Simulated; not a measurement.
# Sb2Na2Ti2O, PBE +U: a self-consistent calculation at fixed positions

Program: an electronic-structure code (development build), plane waves with its own PAW datasets. The cell is strained, with displaced atoms. It was generated, and needn't be a real material.

## Input

Lengths are in Å, energies in eV and positions fractional. Keys for the starting density, mixing and convergence are left out.

```yaml
crystal:
  lattice:
    - [0.060469, 4.226811, -0.026565]
    - [4.067309, 0.060469, -0.014627]
    - [2.093051, 2.196603, -8.166225]
  atoms:
    - { symbol: Sb, position: [0.128219, 0.105605, 0.740935] }
    - { symbol: Sb, position: [0.862779, 0.918635, 0.225844] }
    - { symbol: Na, position: [0.329732, 0.300612, 0.353769] }
    - { symbol: Na, position: [0.631946, 0.691677, 0.621579] }
    - { symbol: Ti, position: [0.500502, 0.014224, 0.984821], spin: 0.0 }
    - { symbol: Ti, position: [0.992617, 0.518533, 0.982186], spin: -2.0 }
    - { symbol: O, position: [0.44447, 0.458974, 0.031801] }
kpoints:
  mp_grid: { grid: [5, 5, 3], shift: [0.0, 0.0, 0.5] }
magnetization:
  spin_polarized: true
scf:
  occupations: { method: fermi_dirac, width: 0.0247 }
hamiltonian:
  pseudopotentials: { kind: paw }
  xc: pbe
  hubbard:
    projectors: all-electron-ortho-atomic
    sites:
      - { species: Ti, l: d, u_eff: 2.08 }
      - { species: O, l: p, u_eff: 5.92 }
basis:
  ecutwfc: 420
```

## Result

- Free energy: -21506.8590 eV per cell, -3072.4084 eV per atom (its zero depends on the PAW datasets)
- Valence electrons: 78
- Spin: collinear
- Total spin moment of the cell: about -2.0 μB

Electrons near each atom are the smooth valence density's integral over a sphere (radii in Å: Sb 1.40, Na 1.40, Ti 1.40, O 0.95). The spheres may overlap, only waves up to 11 Å⁻¹ are summed, and the values aren't ionic charges. The spin moments are the program's own, from other spheres that don't overlap.

| Atom | Electrons | Spin moment, μB |
|---|---|---|
| Sb 1 | 13.34 | 0.06 |
| Sb 2 | 13.31 | 0.08 |
| Na 3 | 8.33 | 0.00 |
| Na 4 | 8.34 | 0.00 |
| Ti 5 | 11.08 | -0.68 |
| Ti 6 | 10.99 | -0.71 |
| O 7 | 5.82 | 0.03 |

Long-wave Fourier components of the smooth valence density, as its integral over the cell times exp(-iG·r), in electrons:

| h k l | d, Å | Re | Im |
|---|---|---|---|
| 0 0 1 | 8.145 | 17.7 | 0.35 |
| 1 0 1 | 4.103 | 8.70 | 1.50 |
| 1 0 0 | 4.077 | 1.50 | -1.98 |
| 0 0 2 | 4.072 | -1.15 | -3.23 |
| 0 1 1 | 3.951 | 0.85 | -0.52 |
| 0 1 0 | 3.938 | 8.26 | -2.59 |
| 1 0 2 | 3.355 | -4.57 | 1.50 |
| 1 0 -1 | 3.314 | -3.92 | -0.66 |
| 0 1 2 | 3.265 | -6.17 | 1.09 |
| 0 1 -1 | 3.244 | -1.03 | -0.74 |
| 1 1 1 | 2.973 | 20.2 | 5.39 |
| 1 -1 0 | 2.888 | 19.6 | 1.61 |
| 1 1 2 | 2.806 | -19.6 | -3.83 |
| 1 1 0 | 2.781 | -14.9 | 2.44 |

This state isn't known to be the ground state.
